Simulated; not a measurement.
# Lu4Cu4Mg2, r2SCAN: a self-consistent calculation at fixed positions

Program: an electronic-structure code (development build), plane waves with its own PAW datasets. The cell is a known structure type with other elements put in, then strained and with its atoms displaced. It was generated, and needn't be a real material.

## Input

Lengths are in Å, energies in eV and positions fractional. Keys for the starting density, mixing and convergence are left out.

```yaml
crystal:
  lattice:
    - [7.522345, -0.179033, 0.067661]
    - [-0.179033, 7.43794, -0.044563]
    - [0.033189, -0.021859, 3.715322]
  atoms:
    - { symbol: Lu, position: [0.157547, 0.659212, 0.489988] }
    - { symbol: Lu, position: [0.353904, 0.125342, 0.492036] }
    - { symbol: Lu, position: [0.797376, 0.34258, 0.581173] }
    - { symbol: Lu, position: [0.64932, 0.833544, 0.487307] }
    - { symbol: Cu, position: [0.416875, 0.854077, 0.976697] }
    - { symbol: Cu, position: [0.131939, 0.416523, 0.999396] }
    - { symbol: Cu, position: [0.633302, 0.118606, 0.040749] }
    - { symbol: Cu, position: [0.878674, 0.616817, 0.041585] }
    - { symbol: Mg, position: [1.9e-05, 0.006954, 0.995623] }
    - { symbol: Mg, position: [0.472583, 0.515554, 0.00379] }
kpoints:
  mp_grid: { grid: [3, 3, 5], shift: [0.0, 0.0, 0.0] }
magnetization:
  spin_polarized: false
scf:
  occupations: { method: fermi_dirac }
  lower_state_search: "off"
hamiltonian:
  pseudopotentials: { kind: paw }
  xc: r2scan
basis:
  ecutwfc: 500
```

## Result

- Free energy: -89353.6236 eV per cell, -8935.3624 eV per atom (its zero depends on the PAW datasets)
- Energy extrapolated to zero smearing: -89353.4957 eV per cell
- Valence electrons: 196
- k-points at the start of the run: 23
- Spin: not polarised

Electrons near each atom are the smooth valence density's integral over a sphere (radii in Å: Lu 1.40, Cu 1.40, Mg 1.40). The spheres may overlap, only waves up to 11 Å⁻¹ are summed, and the values aren't ionic charges.

| Atom | Electrons |
|---|---|
| Lu 1 | 22.93 |
| Lu 2 | 22.83 |
| Lu 3 | 22.81 |
| Lu 4 | 22.97 |
| Cu 5 | 18.87 |
| Cu 6 | 18.64 |
| Cu 7 | 18.77 |
| Cu 8 | 18.64 |
| Mg 9 | 8.84 |
| Mg 10 | 9.04 |

Long-wave Fourier components of the smooth valence density, as its integral over the cell times exp(-iG·r), in electrons:

| h k l | d, Å | Re | Im |
|---|---|---|---|
| 1 0 0 | 7.515 | -10.7 | 5.06 |
| 0 1 0 | 7.431 | -2.05 | 9.46 |
| 1 -1 0 | 5.415 | -52.3 | 2.73 |
| 1 1 0 | 5.162 | -38.8 | 3.10 |
| 2 0 0 | 3.757 | -13.5 | -6.08 |
| 0 2 0 | 3.716 | -3.07 | -7.10 |
| 0 0 1 | 3.715 | 3.86 | -0.09 |
| 2 -1 0 | 3.420 | -0.54 | -10.6 |
| 1 -2 0 | 3.396 | 26.8 | -4.39 |
| 1 0 1 | 3.353 | 3.01 | 2.51 |
| 0 1 -1 | 3.338 | -14.8 | 3.59 |
| 0 1 1 | 3.308 | -0.30 | -4.07 |
| 1 0 -1 | 3.307 | 7.42 | -0.71 |
| 2 1 0 | 3.291 | 21.6 | 17.0 |

This state isn't known to be the ground state.
